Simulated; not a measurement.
# F6FeSn, r2SCAN: a self-consistent calculation at fixed positions

Program: an electronic-structure code (development build), plane waves with its own PAW datasets. The cell is strained, with displaced atoms. It was generated, and needn't be a real material.

## Input

Lengths are in Å, energies in eV and positions fractional. Keys for the starting density, mixing and convergence are left out.

```yaml
crystal:
  lattice:
    - [5.286774, -0.001576, 0.011115]
    - [-2.644752, 4.548548, -0.015675]
    - [-2.633955, 1.506316, 4.73231]
  atoms:
    - { symbol: F, position: [0.461802, 0.996585, 0.27032] }
    - { symbol: F, position: [0.002074, 0.118648, 0.289377] }
    - { symbol: F, position: [0.83253, 0.629809, 0.204899] }
    - { symbol: F, position: [0.616958, 0.071069, 0.768392] }
    - { symbol: F, position: [0.012051, 0.755648, 0.788063] }
    - { symbol: F, position: [0.214404, 0.379521, 0.805073] }
    - { symbol: Fe, position: [0.485104, 0.510118, 0.477039] }
    - { symbol: Sn, position: [0.988129, 0.005995, 0.003146] }
kpoints:
  mp_grid: { grid: [4, 4, 4], shift: [0.5, 0.0, 0.0] }
magnetization:
  spin_polarized: false
scf:
  occupations: { method: fermi_dirac }
  lower_state_search: "off"
hamiltonian:
  pseudopotentials: { kind: paw }
  xc: r2scan
basis:
  ecutwfc: 500
```

## Result

- Free energy: -15379.1169 eV per cell, -1922.3896 eV per atom (its zero depends on the PAW datasets)
- Energy extrapolated to zero smearing: -15379.1148 eV per cell
- Valence electrons: 72
- k-points at the start of the run: 32
- Spin: not polarised

Electrons near each atom are the smooth valence density's integral over a sphere (radii in Å: F 0.96, Fe 1.40, Sn 1.40). The spheres may overlap, only waves up to 11 Å⁻¹ are summed, and the values aren't ionic charges.

| Atom | Electrons |
|---|---|
| F 1 | 6.66 |
| F 2 | 6.75 |
| F 3 | 6.86 |
| F 4 | 6.77 |
| F 5 | 6.65 |
| F 6 | 6.78 |
| Fe 7 | 14.43 |
| Sn 8 | 13.49 |

Long-wave Fourier components of the smooth valence density, as its integral over the cell times exp(-iG·r), in electrons:

| h k l | d, Å | Re | Im |
|---|---|---|---|
| 0 0 1 | 4.741 | 1.13 | -2.23 |
| 1 0 0 | 4.352 | 3.44 | 1.03 |
| 1 -1 -1 | 4.345 | 1.20 | 2.57 |
| 0 1 0 | 4.337 | 5.11 | 0.18 |
| 1 -1 0 | 3.856 | 19.0 | 0.76 |
| 1 0 -1 | 3.842 | 17.8 | 0.53 |
| 0 1 1 | 3.824 | 18.9 | -2.52 |
| 1 0 1 | 2.808 | 24.2 | 2.81 |
| 0 1 -1 | 2.807 | 13.9 | 3.54 |
| 1 -1 -2 | 2.799 | 26.4 | 1.50 |
| 2 -1 -1 | 2.643 | 4.12 | 5.37 |
| 1 -2 -1 | 2.631 | 5.17 | 6.66 |
| 1 1 0 | 2.629 | 5.91 | 7.10 |
| 1 -1 1 | 2.422 | -5.34 | -6.47 |

This state isn't known to be the ground state.
